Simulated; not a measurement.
# Co2O4, PBE +U with spin-orbit coupling: a self-consistent calculation at fixed positions

Program: an electronic-structure code (development build), plane waves with its own PAW datasets. The cell is a known structure type with other elements put in, at an estimated volume. It was generated, and needn't be a real material.

## Input

Lengths are in Å, energies in eV and positions fractional. Keys for the starting density, mixing and convergence are left out.

```yaml
crystal:
  lattice:
    - [4.43923303, 0.0, 0.0]
    - [0.0, 4.43923303, 0.0]
    - [0.0, 0.0, 2.91813728]
  atoms:
    - { symbol: Co, position: [0.0, 0.0, 0.0] }
    - { symbol: Co, position: [0.5, 0.5, 0.5] }
    - { symbol: O, position: [0.304, 0.304, 0.0] }
    - { symbol: O, position: [0.696, 0.696, 0.0] }
    - { symbol: O, position: [0.804, 0.196, 0.5] }
    - { symbol: O, position: [0.196, 0.804, 0.5] }
kpoints:
  mp_grid: { grid: [4, 4, 6], shift: [0.5, 0.5, 0.5] }
magnetization:
  noncollinear: true
  spin_orbit: true
scf:
  occupations: { method: gaussian, width: 0.086 }
hamiltonian:
  pseudopotentials: { kind: paw_fr }
  xc: pbe
  hubbard:
    projectors: all-electron-ortho-atomic
    sites: [{ species: Co, l: d, u: 6.52, j: 0.73 }]
basis:
  ecutwfc: 420
```

## Result

- Free energy: -12509.9302 eV per cell, -2084.9884 eV per atom (its zero depends on the PAW datasets)
- Energy extrapolated to zero smearing: -12509.9088 eV per cell
- Valence electrons: 58
- k-points at the start of the run: 9
- Spin: spinor wavefunctions, with every site's spin moment under 0.01 μB

Electrons near each atom are the smooth valence density's integral over a sphere (radii in Å: Co 1.39, O 0.95). The spheres may overlap, only waves up to 11 Å⁻¹ are summed, and the values aren't ionic charges.

| Atom | Electrons |
|---|---|
| Co 1 | 17.74 |
| Co 2 | 17.74 |
| O 3 | 5.58 |
| O 4 | 5.58 |
| O 5 | 5.58 |
| O 6 | 5.58 |

Eigenvalues of the Hubbard occupation matrices (spin and orbital together):

- Co 1 3d: 0.35 0.35 0.37 0.37 0.94 0.94 0.95 0.95 0.99 0.99
- Co 2 3d: 0.35 0.35 0.37 0.37 0.94 0.94 0.95 0.95 0.99 0.99

Long-wave Fourier components of the smooth valence density, as the integral over the cell of the density times exp(-iG·r), in electrons:

| h k l | d, Å | Re | Im |
|---|---|---|---|
| 1 1 0 | 3.139 | 27.3 | 0.00 |
| 1 -1 0 | 3.139 | 27.3 | 0.00 |
| 0 1 1 | 2.438 | 17.1 | 0.00 |
| 0 1 -1 | 2.438 | 17.1 | 0.00 |
| 1 0 1 | 2.438 | 17.1 | 0.00 |
| 1 0 -1 | 2.438 | 17.1 | 0.00 |
| 0 2 0 | 2.220 | 10.2 | 0.00 |
| 2 0 0 | 2.220 | 10.2 | 0.00 |
| 1 1 1 | 2.137 | -11.5 | 0.00 |
| 1 1 -1 | 2.137 | -11.5 | 0.00 |
| 1 -1 1 | 2.137 | 11.5 | 0.00 |
| 1 -1 -1 | 2.137 | 11.5 | 0.00 |
| 1 2 0 | 1.985 | 7.00 | 0.00 |
| 1 -2 0 | 1.985 | -7.00 | 0.00 |

A later search on this cell and these settings reached a state 143 meV per atom lower, so the state above isn't the ground state.
